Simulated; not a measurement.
# F6CdPd, PBE with spin-orbit coupling: a self-consistent calculation at fixed positions

Program: an electronic-structure code (development build), plane waves with its own PAW datasets. The cell is strained, with displaced atoms. It was generated, and needn't be a real material.

## Input

Lengths are in Å, energies in eV and positions fractional. Keys for the starting density, mixing and convergence are left out.

```yaml
crystal:
  lattice:
    - [5.113183, 0.046529, 0.045857]
    - [-2.516296, 4.381534, -0.035861]
    - [-2.499861, 1.430901, 4.834984]
  atoms:
    - { symbol: F, position: [0.225179, 0.084234, 0.740106] }
    - { symbol: F, position: [0.93045, 0.413129, 0.750642] }
    - { symbol: F, position: [0.552002, 0.729584, 0.739887] }
    - { symbol: F, position: [0.733878, 0.908208, 0.265846] }
    - { symbol: F, position: [0.062842, 0.563414, 0.225122] }
    - { symbol: F, position: [0.410336, 0.23643, 0.261675] }
    - { symbol: Cd, position: [0.498496, 0.510862, 0.474625] }
    - { symbol: Pd, position: [0.981184, 0.004335, 0.975255], spin: 1, spin_axis: [-0.44419, 0.25425, 0.8591] }
kpoints:
  mp_grid: { grid: [4, 4, 4], shift: [0.0, 0.0, 0.0] }
magnetization:
  noncollinear: true
  spin_orbit: true
scf:
  occupations: { method: gaussian, width: 0.2095 }
hamiltonian:
  pseudopotentials: { kind: paw_fr }
  xc: pbe
basis:
  ecutwfc: 420
```

## Result

- Free energy: -20076.4702 eV per cell, -2509.5588 eV per atom (its zero depends on the PAW datasets)
- Energy extrapolated to zero smearing: -20076.4671 eV per cell
- Valence electrons: 80
- k-points at the start of the run: 64
- Spin: spinor wavefunctions, with every site's spin moment under 0.01 μB

Electrons near each atom are the smooth valence density's integral over a sphere (radii in Å: F 0.96, Cd 1.40, Pd 1.40). The spheres may overlap, only waves up to 11 Å⁻¹ are summed, and the values aren't ionic charges.

| Atom | Electrons |
|---|---|
| F 1 | 6.63 |
| F 2 | 6.64 |
| F 3 | 6.62 |
| F 4 | 6.68 |
| F 5 | 6.61 |
| F 6 | 6.64 |
| Cd 7 | 19.14 |
| Pd 8 | 16.98 |

Long-wave Fourier components of the smooth valence density, as its integral over the cell times exp(-iG·r), in electrons:

| h k l | d, Å | Re | Im |
|---|---|---|---|
| 0 0 1 | 4.862 | -2.87 | -0.34 |
| 1 0 0 | 4.277 | -1.58 | 0.45 |
| 0 1 0 | 4.223 | -2.77 | 0.13 |
| 1 -1 -1 | 4.179 | -2.44 | 0.00 |
| 1 -1 0 | 3.790 | 28.0 | 4.47 |
| 1 0 -1 | 3.782 | 27.7 | -4.09 |
| 0 1 1 | 3.760 | 26.1 | 2.54 |
| 1 0 1 | 2.840 | 26.3 | 5.48 |
| 0 1 -1 | 2.817 | 21.8 | -3.95 |
| 1 -1 -2 | 2.779 | 22.9 | -7.65 |
| 1 1 0 | 2.566 | 6.90 | -2.04 |
| 2 -1 -1 | 2.556 | 7.45 | -1.33 |
| 1 -2 -1 | 2.526 | 7.60 | 0.88 |
| 1 -1 1 | 2.450 | -4.76 | 0.66 |

This state isn't known to be the ground state.
